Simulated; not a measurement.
# NiCl2, HSE06: a self-consistent calculation at fixed positions

Program: an electronic-structure code (development build), plane waves with its own PAW datasets. The cell matches entry 9009132 of the Crystallography Open Database, at 0.987 times its volume per atom.

## Input

Lengths are in Å, energies in eV and positions fractional. Keys for the starting density, mixing and convergence are left out.

```yaml
crystal:
  lattice:
    - [1.76361577, 1.01822802, 5.75261298]
    - [-1.76361577, 1.01822802, 5.75261298]
    - [0.0, -2.03644608, 5.75261298]
  atoms:
    - { symbol: Ni, position: [0.0, 0.0, 0.0], spin: 2.0 }
    - { symbol: Cl, position: [0.25, 0.25, 0.25] }
    - { symbol: Cl, position: [0.75, 0.75, 0.75] }
kpoints:
  mp_grid: { grid: [6, 6, 6], shift: [0, 0, 0] }
magnetization:
  spin_polarized: true
scf:
  occupations: { method: fermi_dirac }
hamiltonian:
  pseudopotentials: { kind: paw }
  xc: hse06
basis:
  ecutwfc: 420
```

## Result

- Free energy: -8001.3873 eV per cell, -2667.1291 eV per atom (its zero depends on the PAW datasets)
- Energy extrapolated to zero smearing: -8001.3873 eV per cell
- Valence electrons: 32
- k-points at the start of the run: 32
- Spin: collinear
- Total spin moment of the cell: about 2.0 μB

Electrons near each atom are the smooth valence density's integral over a sphere (radii in Å: Ni 1.38, Cl 1.28). The spheres may overlap, only waves up to 11 Å⁻¹ are summed, and the values aren't ionic charges. The spin moments are the program's own, from other spheres that don't overlap.

| Atom | Electrons | Spin moment, μB |
|---|---|---|
| Ni 1 | 17.02 | 1.71 |
| Cl 2 | 6.23 | 0.13 |
| Cl 3 | 6.23 | 0.13 |

Long-wave Fourier components of the smooth valence density, as its integral over the cell times exp(-iG·r), in electrons:

| h k l | d, Å | Re | Im |
|---|---|---|---|
| 1 1 1 | 5.753 | 16.3 | 0.00 |
| 0 1 0 | 3.008 | 13.4 | 0.00 |
| 1 0 0 | 3.008 | 13.4 | 0.00 |
| 0 0 1 | 3.008 | 13.4 | 0.00 |
| 0 1 1 | 2.880 | 6.56 | 0.00 |
| 1 0 1 | 2.880 | 6.56 | 0.00 |
| 1 1 0 | 2.880 | 6.56 | 0.00 |
| 2 2 2 | 2.876 | 6.60 | 0.00 |
| 1 1 2 | 2.493 | 17.2 | 0.00 |
| 1 2 1 | 2.493 | 17.2 | 0.00 |
| 2 1 1 | 2.493 | 17.2 | 0.00 |
| 1 2 2 | 2.288 | 11.5 | 0.00 |
| 2 1 2 | 2.288 | 11.5 | 0.00 |
| 2 2 1 | 2.288 | 11.5 | 0.00 |

This state isn't known to be the ground state.
